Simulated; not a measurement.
# Si8Sc5Rh2, r2SCAN: a self-consistent calculation at fixed positions

Program: an electronic-structure code (development build), plane waves with its own PAW datasets. The system is an isolated atom, molecule or cluster in a periodic box.

## Input

Lengths are in Å, energies in eV and positions fractional. Keys for the starting density, mixing and convergence are left out.

```yaml
crystal:
  lattice:
    - [16.340314, 0.0, 0.0]
    - [0.0, 16.054032, 0.0]
    - [0.0, 0.0, 14.958867]
  atoms:
    - { symbol: Si, position: [0.576581688, 0.695260732, 0.419769218] }
    - { symbol: Sc, position: [0.497527832, 0.572859218, 0.327049761] }
    - { symbol: Sc, position: [0.412302172, 0.393439328, 0.394534916] }
    - { symbol: Si, position: [0.610187712, 0.455708996, 0.370112643] }
    - { symbol: Si, position: [0.60717502, 0.304739268, 0.427763494] }
    - { symbol: Sc, position: [0.700599767, 0.413772597, 0.528353279] }
    - { symbol: Sc, position: [0.497330299, 0.652285039, 0.585645155] }
    - { symbol: Sc, position: [0.415470554, 0.474956557, 0.644573434] }
    - { symbol: Si, position: [0.617545515, 0.535729801, 0.619592071] }
    - { symbol: Si, position: [0.505346568, 0.355477865, 0.552114444] }
    - { symbol: Rh, position: [0.376795628, 0.561870235, 0.471162863], spin: 1 }
    - { symbol: Rh, position: [0.636815167, 0.563395719, 0.466838704], spin: 1 }
    - { symbol: Si, position: [0.299400233, 0.452577877, 0.516423599] }
    - { symbol: Si, position: [0.606609964, 0.392930514, 0.672950239] }
    - { symbol: Si, position: [0.504565731, 0.500073067, 0.494661185] }
kpoints:
  mp_grid: { grid: [1, 1, 1], shift: [0.0, 0.0, 0.0] }
magnetization:
  spin_polarized: true
scf:
  occupations: { method: gaussian, width: 0.0256 }
hamiltonian:
  pseudopotentials: { kind: paw }
  xc: r2scan
basis:
  ecutwfc: 500
```

## Result

- Free energy: -28634.1471 eV per cell, -1908.9431 eV per atom (its zero depends on the PAW datasets)
- Energy extrapolated to zero smearing: -28634.1471 eV per cell
- Valence electrons: 121
- k-points at the start of the run: 1
- Spin: collinear
- Total spin moment of the cell: about 1.0 μB

Electrons near each atom are the smooth valence density's integral over a sphere (radii in Å: Si 1.40, Sc 1.40, Rh 1.40). The spheres may overlap, only waves up to 11 Å⁻¹ are summed, and the values aren't ionic charges. The spin moments are the program's own, from other spheres that don't overlap.

| Atom | Electrons | Spin moment, μB |
|---|---|---|
| Si 1 | 3.04 | -0.19 |
| Sc 2 | 9.43 | 0.07 |
| Sc 3 | 9.35 | 0.26 |
| Si 4 | 3.36 | 0.01 |
| Si 5 | 2.97 | -0.11 |
| Sc 6 | 9.49 | -0.20 |
| Sc 7 | 9.37 | 0.08 |
| Sc 8 | 9.40 | 0.30 |
| Si 9 | 3.36 | 0.01 |
| Si 10 | 3.21 | -0.01 |
| Rh 11 | 16.32 | 0.15 |
| Rh 12 | 16.53 | 0.03 |
| Si 13 | 3.24 | 0.14 |
| Si 14 | 3.11 | -0.08 |
| Si 15 | 3.75 | 0.00 |

Long-wave Fourier components of the smooth valence density, as its integral over the cell times exp(-iG·r), in electrons:

| h k l | d, Å | Re | Im |
|---|---|---|---|
| 1 0 0 | 16.340 | -90.0 | 8.18 |
| 0 1 0 | 16.054 | -97.5 | 5.74 |
| 0 0 1 | 14.959 | -97.6 | -5.59 |
| 1 1 0 | 11.452 | 73.2 | -12.3 |
| 1 -1 0 | 11.452 | 69.6 | 3.94 |
| 1 0 1 | 11.034 | 70.2 | -2.07 |
| 1 0 -1 | 11.034 | 70.8 | -12.8 |
| 0 1 1 | 10.944 | 81.1 | -1.42 |
| 0 1 -1 | 10.944 | 75.9 | -9.66 |
| 1 1 1 | 9.093 | -58.4 | 9.71 |
| 1 1 -1 | 9.093 | -56.2 | 13.0 |
| 1 -1 1 | 9.093 | -52.2 | -9.94 |
| 1 -1 -1 | 9.093 | -55.6 | 3.73 |
| 2 0 0 | 8.170 | 27.4 | -2.94 |

This state isn't known to be the ground state.
